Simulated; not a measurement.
# Bi2O4Br2Sr2, PBE: a self-consistent calculation at fixed positions

Program: an electronic-structure code (development build), plane waves with its own PAW datasets. The cell is strained, with displaced atoms. It was generated, and needn't be a real material.

## Input

Lengths are in Å, energies in eV and positions fractional. Keys for the starting density, mixing and convergence are left out.

```yaml
crystal:
  lattice:
    - [6.142088, -0.013795, 0.057985]
    - [3.086381, -6.255609, -0.161588]
    - [-0.056762, -0.167805, -5.707987]
  atoms:
    - { symbol: Bi, position: [0.069175, 0.831159, 0.73295] }
    - { symbol: Bi, position: [0.874228, 0.194779, 0.21362] }
    - { symbol: O, position: [0.265277, 0.981187, 0.000786] }
    - { symbol: O, position: [0.784236, 0.999685, 0.546613] }
    - { symbol: O, position: [0.744671, 0.972837, 0.029387] }
    - { symbol: O, position: [0.208587, 0.99324, 0.518182] }
    - { symbol: Br, position: [0.719124, 0.494622, 0.722304] }
    - { symbol: Br, position: [0.260674, 0.499045, 0.293048] }
    - { symbol: Sr, position: [0.383365, 0.209438, 0.764633] }
    - { symbol: Sr, position: [0.565623, 0.786927, 0.255475] }
kpoints:
  mp_grid: { grid: [4, 3, 3], shift: [0.5, 0.0, 0.0] }
magnetization:
  spin_polarized: false
scf:
  occupations: { method: fermi_dirac }
  lower_state_search: "off"
hamiltonian:
  pseudopotentials: { kind: paw }
  xc: pbe
basis:
  ecutwfc: 420
```

## Result

- Free energy: -39724.5630 eV per cell, -3972.4563 eV per atom (its zero depends on the PAW datasets)
- Energy extrapolated to zero smearing: -39724.5630 eV per cell
- Valence electrons: 88
- k-points at the start of the run: 18
- Spin: not polarised

Electrons near each atom are the smooth valence density's integral over a sphere (radii in Å: Bi 1.40, O 0.95, Br 1.40, Sr 1.40). The spheres may overlap, only waves up to 11 Å⁻¹ are summed, and the values aren't ionic charges.

| Atom | Electrons |
|---|---|
| Bi 1 | 13.08 |
| Bi 2 | 12.51 |
| O 3 | 5.60 |
| O 4 | 5.73 |
| O 5 | 5.58 |
| O 6 | 5.64 |
| Br 7 | 6.09 |
| Br 8 | 6.09 |
| Sr 9 | 8.05 |
| Sr 10 | 8.16 |

Long-wave Fourier components of the smooth valence density, as the integral over the cell of the density times exp(-iG·r), in electrons:

| h k l | d, Å | Re | Im |
|---|---|---|---|
| 0 1 0 | 6.240 | 25.5 | 0.98 |
| 0 0 1 | 5.699 | -0.38 | 1.60 |
| 1 1 0 | 5.522 | 13.0 | 0.25 |
| 1 0 0 | 5.498 | 7.09 | 1.29 |
| 0 1 1 | 4.340 | -3.30 | 0.16 |
| 0 1 -1 | 4.088 | 8.10 | -5.18 |
| 1 0 -1 | 4.047 | -11.8 | -1.22 |
| 1 1 1 | 3.984 | -12.8 | -2.36 |
| 1 1 -1 | 3.949 | 6.92 | -0.85 |
| 1 0 1 | 3.873 | 6.82 | 5.15 |
| 1 2 0 | 3.453 | 3.61 | 0.70 |
| 1 -1 0 | 3.435 | 2.68 | -0.28 |
| 0 2 0 | 3.120 | 5.04 | 4.81 |
| 2 1 0 | 3.071 | 12.8 | 6.91 |

This state isn't known to be the ground state.
